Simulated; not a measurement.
# Sr7F16, r2SCAN: a self-consistent calculation at fixed positions

Program: an electronic-structure code (development build), plane waves with its own PAW datasets. The cell is a crystal's, with a point defect. It was generated, and needn't be a real material.

## Input

Lengths are in Å, energies in eV and positions fractional. Keys for the starting density, mixing and convergence are left out.

```yaml
crystal:
  lattice:
    - [0.0, 5.77788499, 5.77788499]
    - [5.77788499, 0.0, 5.77788499]
    - [5.77788499, 5.77788499, 0.0]
  atoms:
    - { symbol: Sr, position: [0.0, 0.0, 0.5] }
    - { symbol: Sr, position: [0.0, 0.5, 0.0] }
    - { symbol: Sr, position: [0.0, 0.5, 0.5] }
    - { symbol: Sr, position: [0.5, 0.0, 0.0] }
    - { symbol: Sr, position: [0.5, 0.0, 0.5] }
    - { symbol: Sr, position: [0.5, 0.5, 0.0] }
    - { symbol: Sr, position: [0.5, 0.5, 0.5] }
    - { symbol: F, position: [0.130934837, 0.130934837, 0.130934837], spin: 0.25 }
    - { symbol: F, position: [0.130934837, 0.130934837, 0.607195488], spin: 0.25 }
    - { symbol: F, position: [0.130934837, 0.607195488, 0.130934837], spin: 0.25 }
    - { symbol: F, position: [0.125, 0.625, 0.625] }
    - { symbol: F, position: [0.607195488, 0.130934837, 0.130934837], spin: 0.25 }
    - { symbol: F, position: [0.625, 0.125, 0.625] }
    - { symbol: F, position: [0.625, 0.625, 0.125] }
    - { symbol: F, position: [0.625, 0.625, 0.625] }
    - { symbol: F, position: [0.375, 0.375, 0.375] }
    - { symbol: F, position: [0.375, 0.375, 0.875] }
    - { symbol: F, position: [0.375, 0.875, 0.375] }
    - { symbol: F, position: [0.392804512, 0.869065163, 0.869065163], spin: 0.25 }
    - { symbol: F, position: [0.875, 0.375, 0.375] }
    - { symbol: F, position: [0.869065163, 0.392804512, 0.869065163], spin: 0.25 }
    - { symbol: F, position: [0.869065163, 0.869065163, 0.392804512], spin: 0.25 }
    - { symbol: F, position: [0.869065163, 0.869065163, 0.869065163], spin: 0.25 }
kpoints:
  mp_grid: { grid: [3, 3, 3], shift: [0.0, 0.0, 0.0] }
magnetization:
  spin_polarized: true
scf:
  occupations: { method: fermi_dirac }
hamiltonian:
  pseudopotentials: { kind: paw }
  xc: r2scan
basis:
  ecutwfc: 500
```

## Result

- Free energy: -37882.2928 eV per cell, -1647.0562 eV per atom (its zero depends on the PAW datasets)
- Energy extrapolated to zero smearing: -37882.0746 eV per cell
- Valence electrons: 182
- k-points at the start of the run: 4
- Spin: collinear
- Total spin moment of the cell: about 1.9 μB

Electrons near each atom are the smooth valence density's integral over a sphere (radii in Å: Sr 1.40, F 0.96). The spheres may overlap, only waves up to 11 Å⁻¹ are summed, and the values aren't ionic charges. The spin moments are the program's own, from other spheres that don't overlap.

| Atom | Electrons | Spin moment, μB |
|---|---|---|
| Sr 1 | 8.06 | 0.00 |
| Sr 2 | 8.06 | 0.00 |
| Sr 3 | 8.06 | 0.00 |
| Sr 4 | 8.06 | 0.00 |
| Sr 5 | 8.06 | 0.00 |
| Sr 6 | 8.06 | 0.00 |
| Sr 7 | 8.05 | 0.00 |
| F 8 | 6.66 | 0.20 |
| F 9 | 6.66 | 0.20 |
| F 10 | 6.66 | 0.20 |
| F 11 | 6.74 | 0.04 |
| F 12 | 6.66 | 0.20 |
| F 13 | 6.74 | 0.04 |
| F 14 | 6.74 | 0.04 |
| F 15 | 6.74 | 0.04 |
| F 16 | 6.74 | 0.04 |
| F 17 | 6.74 | 0.04 |
| F 18 | 6.74 | 0.04 |
| F 19 | 6.66 | 0.20 |
| F 20 | 6.74 | 0.04 |
| F 21 | 6.66 | 0.20 |
| F 22 | 6.66 | 0.20 |
| F 23 | 6.66 | 0.20 |

Long-wave Fourier components of the smooth valence density, as its integral over the cell times exp(-iG·r), in electrons:

| h k l | d, Å | Re | Im |
|---|---|---|---|
| 0 0 1 | 6.672 | -10.1 | 0.00 |
| 0 1 0 | 6.672 | -10.1 | 0.00 |
| 1 0 0 | 6.672 | -10.1 | 0.00 |
| 1 1 1 | 6.672 | -10.1 | 0.00 |
| 0 1 1 | 5.778 | -11.5 | 0.00 |
| 1 0 1 | 5.778 | -11.5 | 0.00 |
| 1 1 0 | 5.778 | -11.5 | 0.00 |
| 0 1 -1 | 4.086 | -5.92 | 0.00 |
| 1 0 -1 | 4.086 | -5.92 | 0.00 |
| 1 1 2 | 4.086 | -5.92 | 0.00 |
| 1 2 1 | 4.086 | -5.92 | 0.00 |
| 1 -1 0 | 4.086 | -5.92 | 0.00 |
| 2 1 1 | 4.086 | -5.92 | 0.00 |
| 0 1 2 | 3.484 | -5.70 | 0.00 |

This state isn't known to be the ground state.
